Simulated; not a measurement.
# MnGa17N18, PBE +U: a self-consistent calculation at fixed positions

Program: an electronic-structure code (development build), plane waves with its own PAW datasets. The cell is a crystal's, with a point defect. It was generated, and needn't be a real material.

## Input

Lengths are in Å, energies in eV and positions fractional. Keys for the starting density, mixing and convergence are left out.

```yaml
crystal:
  lattice:
    - [9.53372592, 0.0, 0.0]
    - [-4.76686296, 8.25644884, 0.0]
    - [0.0, 0.0, 5.13232245]
  atoms:
    - { symbol: Mn, position: [0.111111111, 0.888888889, 0.0], spin: -2.8 }
    - { symbol: Ga, position: [0.111111111, 0.222222222, 0.0], spin: 0.6 }
    - { symbol: Ga, position: [0.111111111, 0.555555556, 0.0], spin: 0.6 }
    - { symbol: Ga, position: [0.444444444, 0.888888889, 0.0], spin: 0.6 }
    - { symbol: Ga, position: [0.444444444, 0.222222222, 0.0], spin: 0.6 }
    - { symbol: Ga, position: [0.444444444, 0.555555556, 0.0], spin: 0.6 }
    - { symbol: Ga, position: [0.777777778, 0.888888889, 0.0], spin: 0.6 }
    - { symbol: Ga, position: [0.777777778, 0.222222222, 0.0], spin: 0.6 }
    - { symbol: Ga, position: [0.777777778, 0.555555556, 0.0], spin: 0.6 }
    - { symbol: Ga, position: [0.222222222, 0.777777778, 0.5], spin: 0.6 }
    - { symbol: Ga, position: [0.222222222, 0.111111111, 0.5], spin: 0.6 }
    - { symbol: Ga, position: [0.222222222, 0.444444444, 0.5], spin: 0.6 }
    - { symbol: Ga, position: [0.555555556, 0.777777778, 0.5], spin: 0.6 }
    - { symbol: Ga, position: [0.555555556, 0.111111111, 0.5], spin: 0.6 }
    - { symbol: Ga, position: [0.555555556, 0.444444444, 0.5], spin: 0.6 }
    - { symbol: Ga, position: [0.888888889, 0.777777778, 0.5], spin: 0.6 }
    - { symbol: Ga, position: [0.888888889, 0.111111111, 0.5], spin: 0.6 }
    - { symbol: Ga, position: [0.888888889, 0.444444444, 0.5], spin: 0.6 }
    - { symbol: "N", position: [0.111111111, 0.888888889, 0.379], spin: 0.6 }
    - { symbol: "N", position: [0.111111111, 0.222222222, 0.379], spin: 0.6 }
    - { symbol: "N", position: [0.111111111, 0.555555556, 0.379], spin: 0.6 }
    - { symbol: "N", position: [0.444444444, 0.888888889, 0.379], spin: 0.6 }
    - { symbol: "N", position: [0.444444444, 0.222222222, 0.379], spin: 0.6 }
    - { symbol: "N", position: [0.444444444, 0.555555556, 0.379], spin: 0.6 }
    - { symbol: "N", position: [0.777777778, 0.888888889, 0.379], spin: 0.6 }
    - { symbol: "N", position: [0.777777778, 0.222222222, 0.379], spin: 0.6 }
    - { symbol: "N", position: [0.777777778, 0.555555556, 0.379], spin: 0.6 }
    - { symbol: "N", position: [0.222222222, 0.777777778, 0.879], spin: 0.6 }
    - { symbol: "N", position: [0.222222222, 0.111111111, 0.879], spin: 0.6 }
    - { symbol: "N", position: [0.222222222, 0.444444444, 0.879], spin: 0.6 }
    - { symbol: "N", position: [0.555555556, 0.777777778, 0.879], spin: 0.6 }
    - { symbol: "N", position: [0.555555556, 0.111111111, 0.879], spin: 0.6 }
    - { symbol: "N", position: [0.555555556, 0.444444444, 0.879], spin: 0.6 }
    - { symbol: "N", position: [0.888888889, 0.777777778, 0.879], spin: 0.6 }
    - { symbol: "N", position: [0.888888889, 0.111111111, 0.879], spin: 0.6 }
    - { symbol: "N", position: [0.888888889, 0.444444444, 0.879], spin: 0.6 }
kpoints:
  mp_grid: { grid: [2, 2, 4], shift: [0.0, 0.0, 0.0] }
magnetization:
  spin_polarized: true
scf:
  occupations: { method: fermi_dirac, width: 0.0403 }
  lower_state_search: "off"
hamiltonian:
  pseudopotentials: { kind: paw }
  xc: pbe
  hubbard:
    projectors: all-electron-ortho-atomic
    sites: [{ species: Mn, l: d, u_eff: 5.89 }]
basis:
  ecutwfc: 420
```

## Result

- Free energy: -75133.3748 eV per cell, -2087.0382 eV per atom (its zero depends on the PAW datasets)
- Valence electrons: 326
- Spin: collinear

Electrons near each atom are the smooth valence density's integral over a sphere (radii in Å: Mn 1.40, Ga 1.40, N 1.02). The spheres may overlap, only waves up to 11 Å⁻¹ are summed, and the values aren't ionic charges. The spin moments are the program's own, from other spheres that don't overlap.

| Atom | Electrons | Spin moment, μB |
|---|---|---|
| Mn 1 | 15.20 | -3.60 |
| Ga 2 | 13.05 | 0.00 |
| Ga 3 | 13.05 | 0.00 |
| Ga 4 | 13.05 | 0.00 |
| Ga 5 | 13.05 | 0.00 |
| Ga 6 | 13.06 | 0.00 |
| Ga 7 | 13.05 | 0.00 |
| Ga 8 | 13.06 | 0.00 |
| Ga 9 | 13.05 | 0.00 |
| Ga 10 | 13.05 | 0.00 |
| Ga 11 | 13.05 | 0.00 |
| Ga 12 | 13.05 | 0.00 |
| Ga 13 | 13.05 | 0.00 |
| Ga 14 | 13.06 | 0.00 |
| Ga 15 | 13.05 | 0.00 |
| Ga 16 | 13.05 | 0.00 |
| Ga 17 | 13.06 | 0.00 |
| Ga 18 | 13.06 | 0.00 |
| N 19 | 5.04 | 0.04 |
| N 20 | 5.03 | 0.01 |
| N 21 | 5.03 | 0.01 |
| N 22 | 5.03 | 0.01 |
| N 23 | 5.03 | 0.01 |
| N 24 | 5.03 | 0.00 |
| N 25 | 5.03 | 0.01 |
| N 26 | 5.03 | 0.00 |
| N 27 | 5.03 | 0.01 |
| N 28 | 5.03 | 0.10 |
| N 29 | 5.03 | 0.10 |
| N 30 | 5.02 | 0.02 |
| N 31 | 5.02 | 0.02 |
| N 32 | 5.03 | 0.00 |
| N 33 | 5.02 | 0.02 |
| N 34 | 5.03 | 0.10 |
| N 35 | 5.03 | 0.00 |
| N 36 | 5.03 | 0.00 |

Eigenvalues of the Hubbard occupation matrices (spin up; spin down):

- Mn 1 3d: 0.04 0.04 0.12 0.12 0.13; 0.89 0.89 0.96 0.99 0.99

Long-wave Fourier components of the smooth valence density, as its integral over the cell times exp(-iG·r), in electrons:

| h k l | d, Å | Re | Im |
|---|---|---|---|
| 0 1 0 | 8.256 | 1.47 | 1.24 |
| 1 0 0 | 8.256 | 1.47 | -1.24 |
| 1 -1 0 | 8.256 | 0.33 | -1.89 |
| 0 0 1 | 5.132 | 1.72 | -0.01 |
| 1 1 0 | 4.767 | 1.72 | 0.00 |
| 1 -2 0 | 4.767 | -0.86 | -1.49 |
| 2 -1 0 | 4.767 | -0.86 | -1.49 |
| 0 1 1 | 4.359 | 1.26 | 1.05 |
| 0 1 -1 | 4.359 | 1.26 | 1.05 |
| 1 0 1 | 4.359 | 1.26 | -1.05 |
| 1 0 -1 | 4.359 | 1.26 | -1.05 |
| 1 -1 1 | 4.359 | 0.28 | -1.61 |
| 1 -1 -1 | 4.359 | 0.28 | -1.61 |
| 0 2 0 | 4.128 | 0.27 | 1.59 |

This state isn't known to be the ground state.
